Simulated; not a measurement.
# K2NaRuF6, HSE06: a self-consistent calculation at fixed positions

Program: an electronic-structure code (development build), plane waves with its own PAW datasets. The cell is a known structure type with other elements put in, at an estimated volume. It was generated, and needn't be a real material.

## Input

Lengths are in Å, energies in eV and positions fractional. Keys for the starting density, mixing and convergence are left out.

```yaml
crystal:
  lattice:
    - [0.0, 4.029834, 4.029834]
    - [4.029834, 0.0, 4.029834]
    - [4.029834, 4.029834, 0.0]
  atoms:
    - { symbol: K, position: [0.25, 0.25, 0.25] }
    - { symbol: K, position: [0.75, 0.75, 0.75] }
    - { symbol: Na, position: [0.5, 0.5, 0.5] }
    - { symbol: Ru, position: [0.0, 0.0, 0.0] }
    - { symbol: F, position: [0.7775, 0.2225, 0.2225] }
    - { symbol: F, position: [0.2225, 0.7775, 0.2225] }
    - { symbol: F, position: [0.2225, 0.7775, 0.7775] }
    - { symbol: F, position: [0.7775, 0.2225, 0.7775] }
    - { symbol: F, position: [0.2225, 0.2225, 0.7775] }
    - { symbol: F, position: [0.7775, 0.7775, 0.2225] }
kpoints:
  mp_grid: { grid: [2, 2, 2], shift: [0, 0, 0] }
magnetization:
  spin_polarized: false
scf:
  occupations: { method: fermi_dirac }
hamiltonian:
  pseudopotentials: { kind: paw }
  xc: hse06
basis:
  ecutwfc: 420
```

## Result

The hybrid ran on the mesh above. Its free energy and density were then corrected to a 4×4×4 mesh, by adding the change that a PBE run showed between the two meshes.

- Free energy: -15297.2113 eV per cell, -1529.7211 eV per atom (its zero depends on the PAW datasets)
- Valence electrons: 85
- k-points at the start of the run: 3
- Spin: not polarised

Electrons near each atom are the smooth valence density's integral over a sphere (radii in Å: K 1.40, Na 1.40, Ru 1.40, F 0.96). The spheres may overlap, only waves up to 11 Å⁻¹ are summed, and the values aren't ionic charges.

| Atom | Electrons |
|---|---|
| K 1 | 7.83 |
| K 2 | 7.83 |
| Na 3 | 8.52 |
| Ru 4 | 17.82 |
| F 5 | 6.89 |
| F 6 | 6.89 |
| F 7 | 6.89 |
| F 8 | 6.89 |
| F 9 | 6.89 |
| F 10 | 6.89 |

Long-wave Fourier components of the smooth valence density, as its integral over the cell times exp(-iG·r), in electrons:

| h k l | d, Å | Re | Im |
|---|---|---|---|
| 0 0 1 | 4.653 | 11.5 | 0.00 |
| 0 1 0 | 4.653 | 11.5 | 0.00 |
| 1 0 0 | 4.653 | 11.5 | 0.00 |
| 1 1 1 | 4.653 | 11.5 | 0.00 |
| 0 1 1 | 4.030 | 19.7 | 0.00 |
| 1 0 1 | 4.030 | 19.7 | 0.00 |
| 1 1 0 | 4.030 | 19.7 | 0.00 |
| 0 1 -1 | 2.849 | 15.8 | 0.00 |
| 1 0 -1 | 2.849 | 15.8 | 0.00 |
| 1 1 2 | 2.849 | 15.8 | 0.00 |
| 1 2 1 | 2.849 | 15.8 | 0.00 |
| 1 -1 0 | 2.849 | 15.8 | 0.00 |
| 2 1 1 | 2.849 | 15.8 | 0.00 |
| 0 1 2 | 2.430 | 0.23 | 0.00 |

This state isn't known to be the ground state.
